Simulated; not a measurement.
# La4I2Al4, a composed functional: a self-consistent calculation at fixed positions

Program: an electronic-structure code (development build), plane waves with its own PAW datasets. The cell is a known structure type with other elements put in, then strained and with its atoms displaced. It was generated, and needn't be a real material.

## Input

Lengths are in Å, energies in eV and positions fractional. Keys for the starting density, mixing and convergence are left out.

```yaml
crystal:
  lattice:
    - [4.051937, -0.043411, 0.10205]
    - [-2.063563, 3.350542, -0.01651]
    - [0.447513, 0.174771, 18.050327]
  atoms:
    - { symbol: La, position: [0.969089, 0.985836, 0.405558] }
    - { symbol: La, position: [0.003024, 0.979603, 0.893715] }
    - { symbol: La, position: [0.007881, 0.00136, 0.109354] }
    - { symbol: La, position: [0.999179, 0.042916, 0.615403] }
    - { symbol: I, position: [0.649201, 0.396474, 0.23459] }
    - { symbol: I, position: [0.372938, 0.713833, 0.745447] }
    - { symbol: Al, position: [0.720338, 0.407157, 0.498466] }
    - { symbol: Al, position: [0.336471, 0.706219, 0.99662] }
    - { symbol: Al, position: [0.691187, 0.451067, 0.993248] }
    - { symbol: Al, position: [0.30423, 0.610706, 0.506827] }
kpoints:
  mp_grid: { grid: [5, 5, 1], shift: [0.0, 0.0, 0.5] }
magnetization:
  spin_polarized: false
scf:
  occupations: { method: fermi_dirac }
  lower_state_search: "off"
hamiltonian:
  pseudopotentials: { kind: paw }
  xc: { exchange: r2scan, correlation: pbe }
basis:
  ecutwfc: 500
```

## Result

- Free energy: -42274.0043 eV per cell, -4227.4004 eV per atom (its zero depends on the PAW datasets)
- Energy extrapolated to zero smearing: -42273.9067 eV per cell
- Valence electrons: 90
- k-points at the start of the run: 13
- Spin: not polarised

Electrons near each atom are the smooth valence density's integral over a sphere (radii in Å: La 1.40, I 1.40, Al 1.40). The spheres may overlap, only waves up to 11 Å⁻¹ are summed, and the values aren't ionic charges.

| Atom | Electrons |
|---|---|
| La 1 | 8.50 |
| La 2 | 8.48 |
| La 3 | 8.38 |
| La 4 | 8.40 |
| I 5 | 15.22 |
| I 6 | 15.22 |
| Al 7 | 3.02 |
| Al 8 | 2.88 |
| Al 9 | 3.02 |
| Al 10 | 2.99 |

Long-wave Fourier components of the smooth valence density, as the integral over the cell of the density times exp(-iG·r), in electrons:

| h k l | d, Å | Re | Im |
|---|---|---|---|
| 0 0 1 | 18.030 | 0.93 | 1.30 |
| 0 0 2 | 9.015 | -12.0 | -4.55 |
| 0 0 3 | 6.010 | -3.94 | -0.97 |
| 0 0 4 | 4.508 | 8.20 | 10.4 |
| 0 0 5 | 3.606 | 3.40 | -1.25 |
| 1 -1 0 | 3.494 | 12.3 | -1.10 |
| 1 -1 1 | 3.451 | -20.8 | -9.48 |
| 1 0 0 | 3.424 | 3.83 | 1.77 |
| 1 -1 -1 | 3.409 | 21.2 | 1.81 |
| 1 0 1 | 3.397 | 16.6 | -0.70 |
| 1 0 -1 | 3.331 | -18.0 | 0.83 |
| 0 1 0 | 3.328 | 4.95 | 4.47 |
| 1 -1 2 | 3.294 | 9.12 | 1.58 |
| 0 1 1 | 3.285 | -17.0 | 7.05 |

This state isn't known to be the ground state.
